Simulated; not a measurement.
# MnBr2, PBE0: a self-consistent calculation at fixed positions

Program: an electronic-structure code (development build), plane waves with its own PAW datasets. The cell matches entry 9009109 of the Crystallography Open Database, at 0.977 times its volume per atom.

## Input

Lengths are in Å, energies in eV and positions fractional. Keys for the starting density, mixing and convergence are left out.

```yaml
crystal:
  lattice:
    - [3.790538, 0.0, 0.0]
    - [-1.895269, 3.282705, 0.0]
    - [0.0, 0.0, 6.142258]
  atoms:
    - { symbol: Mn, position: [0.0, 0.0, 0.0] }
    - { symbol: Br, position: [0.33333, 0.66667, 0.25] }
    - { symbol: Br, position: [0.66667, 0.33333, 0.75] }
kpoints:
  mp_grid: { grid: [3, 3, 2], shift: [0, 0, 0] }
magnetization:
  spin_polarized: false
scf:
  occupations: { method: cold, width: 0.1296 }
hamiltonian:
  pseudopotentials: { kind: paw }
  xc: pbe0
basis:
  ecutwfc: 420
```

## Result

The hybrid ran on the mesh above. Its free energy and density were then corrected to a 6×6×3 mesh, by adding the change that a PBE run showed between the two meshes.

- Free energy: -9467.1181 eV per cell, -3155.7060 eV per atom (its zero depends on the PAW datasets)
- Valence electrons: 29
- k-points at the start of the run: 6
- Spin: not polarised

Electrons near each atom are the smooth valence density's integral over a sphere (radii in Å: Mn 1.40, Br 1.40). The spheres may overlap, only waves up to 11 Å⁻¹ are summed, and the values aren't ionic charges.

| Atom | Electrons |
|---|---|
| Mn 1 | 13.97 |
| Br 2 | 6.08 |
| Br 3 | 6.08 |

Long-wave Fourier components of the smooth valence density, as its integral over the cell times exp(-iG·r), in electrons:

| h k l | d, Å | Re | Im |
|---|---|---|---|
| 0 0 1 | 6.142 | 13.4 | 0.00 |
| 0 1 0 | 3.283 | 7.54 | 0.00 |
| 1 0 0 | 3.283 | 7.54 | 0.00 |
| 1 -1 0 | 3.283 | 7.54 | 0.00 |
| 0 0 2 | 3.071 | 4.56 | 0.00 |
| 0 1 1 | 2.895 | 14.6 | 0.00 |
| 0 1 -1 | 2.895 | 5.50 | 0.00 |
| 1 0 1 | 2.895 | 5.50 | 0.00 |
| 1 0 -1 | 2.895 | 14.6 | 0.00 |
| 1 -1 1 | 2.895 | 14.6 | 0.00 |
| 1 -1 -1 | 2.895 | 5.50 | 0.00 |
| 0 1 2 | 2.243 | 9.67 | 0.00 |
| 0 1 -2 | 2.243 | 9.68 | 0.00 |
| 1 0 2 | 2.243 | 9.68 | 0.00 |

A later search on this cell and these settings reached a state 63 meV per atom lower, so the state above isn't the ground state.
